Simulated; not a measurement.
# Co2Ti4, r2SCAN: a self-consistent calculation at fixed positions

Program: an electronic-structure code (development build), plane waves with its own PAW datasets. The cell matches entry 1525181 of the Crystallography Open Database, at 1.024 times its volume per atom.

## Input

Lengths are in Å, energies in eV and positions fractional. Keys for the starting density, mixing and convergence are left out.

```yaml
crystal:
  lattice:
    - [0.0, 3.39159483, 3.39159483]
    - [3.39159483, 0.0, 3.39159483]
    - [3.39159483, 3.39159483, 0.0]
  atoms:
    - { symbol: Co, position: [0.0, 0.0, 0.0] }
    - { symbol: Co, position: [0.25, 0.25, 0.25] }
    - { symbol: Ti, position: [0.625, 0.625, 0.625] }
    - { symbol: Ti, position: [0.125, 0.625, 0.625] }
    - { symbol: Ti, position: [0.625, 0.625, 0.125] }
    - { symbol: Ti, position: [0.625, 0.125, 0.625] }
kpoints:
  mp_grid: { grid: [5, 5, 5], shift: [0.0, 0.0, 0.0] }
magnetization:
  spin_polarized: true
scf:
  occupations: { method: gaussian, width: 0.0991 }
hamiltonian:
  pseudopotentials: { kind: paw }
  xc: r2scan
basis:
  ecutwfc: 500
```

## Result

- Free energy: -20276.9239 eV per cell, -3379.4873 eV per atom (its zero depends on the PAW datasets)
- Energy extrapolated to zero smearing: -20276.9080 eV per cell
- Valence electrons: 82
- k-points at the start of the run: 10
- Spin: collinear
- Total spin moment of the cell: about 3.9 μB

Electrons near each atom are the smooth valence density's integral over a sphere (radii in Å: Co 1.39, Ti 1.40). The spheres may overlap, only waves up to 11 Å⁻¹ are summed, and the values aren't ionic charges. The spin moments are the program's own, from other spheres that don't overlap.

| Atom | Electrons | Spin moment, μB |
|---|---|---|
| Co 1 | 16.63 | 1.49 |
| Co 2 | 16.63 | 1.49 |
| Ti 3 | 11.72 | 0.27 |
| Ti 4 | 11.72 | 0.27 |
| Ti 5 | 11.72 | 0.27 |
| Ti 6 | 11.72 | 0.27 |

Long-wave Fourier components of the smooth valence density, as its integral over the cell times exp(-iG·r), in electrons:

| h k l | d, Å | Re | Im |
|---|---|---|---|
| 0 0 1 | 3.916 | 1.66 | -1.66 |
| 0 1 0 | 3.916 | 1.66 | -1.66 |
| 1 0 0 | 3.916 | 1.66 | -1.66 |
| 1 1 1 | 3.916 | 1.66 | 1.66 |
| 0 1 -1 | 2.398 | 22.0 | 0.00 |
| 1 0 -1 | 2.398 | 22.0 | 0.00 |
| 1 1 2 | 2.398 | 22.0 | 0.00 |
| 1 2 1 | 2.398 | 22.0 | 0.00 |
| 1 -1 0 | 2.398 | 22.0 | 0.00 |
| 2 1 1 | 2.398 | 22.0 | 0.00 |
| 0 1 2 | 2.045 | 16.6 | 16.6 |
| 0 2 1 | 2.045 | 16.6 | 16.6 |
| 1 0 2 | 2.045 | 16.6 | 16.6 |
| 1 1 -1 | 2.045 | 16.6 | -16.6 |

This state isn't known to be the ground state.
